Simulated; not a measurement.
# SbGd, r2SCAN0: a self-consistent calculation at fixed positions

Program: an electronic-structure code (development build), plane waves with its own PAW datasets. The cell is a known structure type with other elements put in, at an estimated volume. It was generated, and needn't be a real material.

## Input

Lengths are in Å, energies in eV and positions fractional. Keys for the starting density, mixing and convergence are left out.

```yaml
crystal:
  lattice:
    - [0.0, 3.144903, 3.144903]
    - [3.144903, 0.0, 3.144903]
    - [3.144903, 3.144903, 0.0]
  atoms:
    - { symbol: Sb, position: [0.5, 0.5, 0.5] }
    - { symbol: Gd, position: [0.0, 0.0, 0.0] }
kpoints:
  mp_grid: { grid: [3, 3, 3], shift: [0, 0, 0] }
magnetization:
  spin_polarized: false
scf:
  occupations: { method: fermi_dirac }
hamiltonian:
  pseudopotentials: { kind: paw }
  xc: r2scan0
basis:
  ecutwfc: 500
```

## Result

The hybrid ran on the mesh above. Its free energy and density were then corrected to a 5×5×5 mesh, by adding the change that an r2SCAN run showed between the two meshes.

- Free energy: -15835.5417 eV per cell, -7917.7709 eV per atom (its zero depends on the PAW datasets)
- Valence electrons: 33
- Spin: not polarised

Electrons near each atom are the smooth valence density's integral over a sphere (radii in Å: Sb 1.40, Gd 1.40). The spheres may overlap, only waves up to 11 Å⁻¹ are summed, and the values aren't ionic charges.

| Atom | Electrons |
|---|---|
| Sb 1 | 13.26 |
| Gd 2 | 15.87 |

Long-wave Fourier components of the smooth valence density, as its integral over the cell times exp(-iG·r), in electrons:

| h k l | d, Å | Re | Im |
|---|---|---|---|
| 0 0 1 | 3.631 | 1.85 | 0.00 |
| 0 1 0 | 3.631 | 1.85 | 0.00 |
| 1 0 0 | 3.631 | 1.85 | 0.00 |
| 1 1 1 | 3.631 | 1.85 | 0.00 |
| 0 1 1 | 3.145 | 20.2 | 0.00 |
| 1 0 1 | 3.145 | 20.2 | 0.00 |
| 1 1 0 | 3.145 | 20.2 | 0.00 |
| 0 1 -1 | 2.224 | 14.4 | 0.00 |
| 1 0 -1 | 2.224 | 14.4 | 0.00 |
| 1 1 2 | 2.224 | 14.4 | 0.00 |
| 1 2 1 | 2.224 | 14.4 | 0.00 |
| 1 -1 0 | 2.224 | 14.4 | 0.00 |
| 2 1 1 | 2.224 | 14.4 | 0.00 |
| 0 1 2 | 1.896 | 0.76 | 0.00 |

A later search on this cell and these settings reached a state 12 meV per atom lower, so the state above isn't the ground state.
